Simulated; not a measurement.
# Cs2MoCl6, a composed functional: a self-consistent calculation at fixed positions

Program: an electronic-structure code (development build), plane waves with its own PAW datasets. The cell is strained, with displaced atoms. It was generated, and needn't be a real material.

## Input

Lengths are in Å, energies in eV and positions fractional. Keys for the starting density, mixing and convergence are left out.

```yaml
crystal:
  lattice:
    - [-0.030486, 5.101543, 5.122582]
    - [5.147174, -0.048919, 5.141015]
    - [5.140459, 5.113261, -0.042204]
  atoms:
    - { symbol: Cs, position: [0.26033, 0.25232, 0.246357] }
    - { symbol: Cs, position: [0.72503, 0.784562, 0.731353] }
    - { symbol: Mo, position: [0.019056, 0.993071, 0.996558] }
    - { symbol: Cl, position: [0.244345, 0.770025, 0.20982] }
    - { symbol: Cl, position: [0.210457, 0.769003, 0.772128] }
    - { symbol: Cl, position: [0.766156, 0.242403, 0.747588] }
    - { symbol: Cl, position: [0.766737, 0.239716, 0.226359] }
    - { symbol: Cl, position: [0.218838, 0.229206, 0.785162] }
    - { symbol: Cl, position: [0.79816, 0.763245, 0.209688] }
kpoints:
  mp_grid: { grid: [3, 3, 3], shift: [0.5, 0.0, 0.5] }
magnetization:
  spin_polarized: false
scf:
  occupations: { method: gaussian, width: 0.0274 }
  lower_state_search: "off"
hamiltonian:
  pseudopotentials: { kind: paw }
  xc:
    exchange: { pbe: { weight: 1.0, kappa: 0.985, mu: 0.2363 } }
    correlation: { pbe: { weight: 1.0, beta: 0.0848 } }
basis:
  ecutwfc: 420
```

## Result

- Free energy: -22839.7431 eV per cell, -2537.7492 eV per atom (its zero depends on the PAW datasets)
- Energy extrapolated to zero smearing: -22839.7395 eV per cell
- Valence electrons: 74
- k-points at the start of the run: 14
- Spin: not polarised

Electrons near each atom are the smooth valence density's integral over a sphere (radii in Å: Cs 1.40, Mo 1.40, Cl 1.28). The spheres may overlap, only waves up to 11 Å⁻¹ are summed, and the values aren't ionic charges.

| Atom | Electrons |
|---|---|
| Cs 1 | 6.70 |
| Cs 2 | 6.70 |
| Mo 3 | 12.77 |
| Cl 4 | 6.31 |
| Cl 5 | 6.28 |
| Cl 6 | 6.21 |
| Cl 7 | 6.23 |
| Cl 8 | 6.32 |
| Cl 9 | 6.29 |

Long-wave Fourier components of the smooth valence density, as the integral over the cell of the density times exp(-iG·r), in electrons:

| h k l | d, Å | Re | Im |
|---|---|---|---|
| 0 1 0 | 5.973 | 16.3 | 0.22 |
| 0 0 1 | 5.962 | 16.9 | 0.48 |
| 1 0 0 | 5.944 | 15.9 | -1.33 |
| 1 1 1 | 5.897 | 15.6 | -0.45 |
| 0 1 1 | 5.159 | 10.5 | 3.02 |
| 1 1 0 | 5.153 | 11.0 | -0.02 |
| 1 0 1 | 5.131 | 10.7 | -3.13 |
| 0 1 -1 | 3.658 | 9.06 | -0.16 |
| 1 0 -1 | 3.654 | 9.75 | -2.96 |
| 1 -1 0 | 3.651 | 8.36 | -1.76 |
| 1 2 1 | 3.637 | 8.69 | -1.13 |
| 1 1 2 | 3.625 | 8.79 | -1.85 |
| 2 1 1 | 3.615 | 8.72 | 0.14 |
| 1 1 -1 | 3.118 | 6.54 | -0.78 |

This state isn't known to be the ground state.
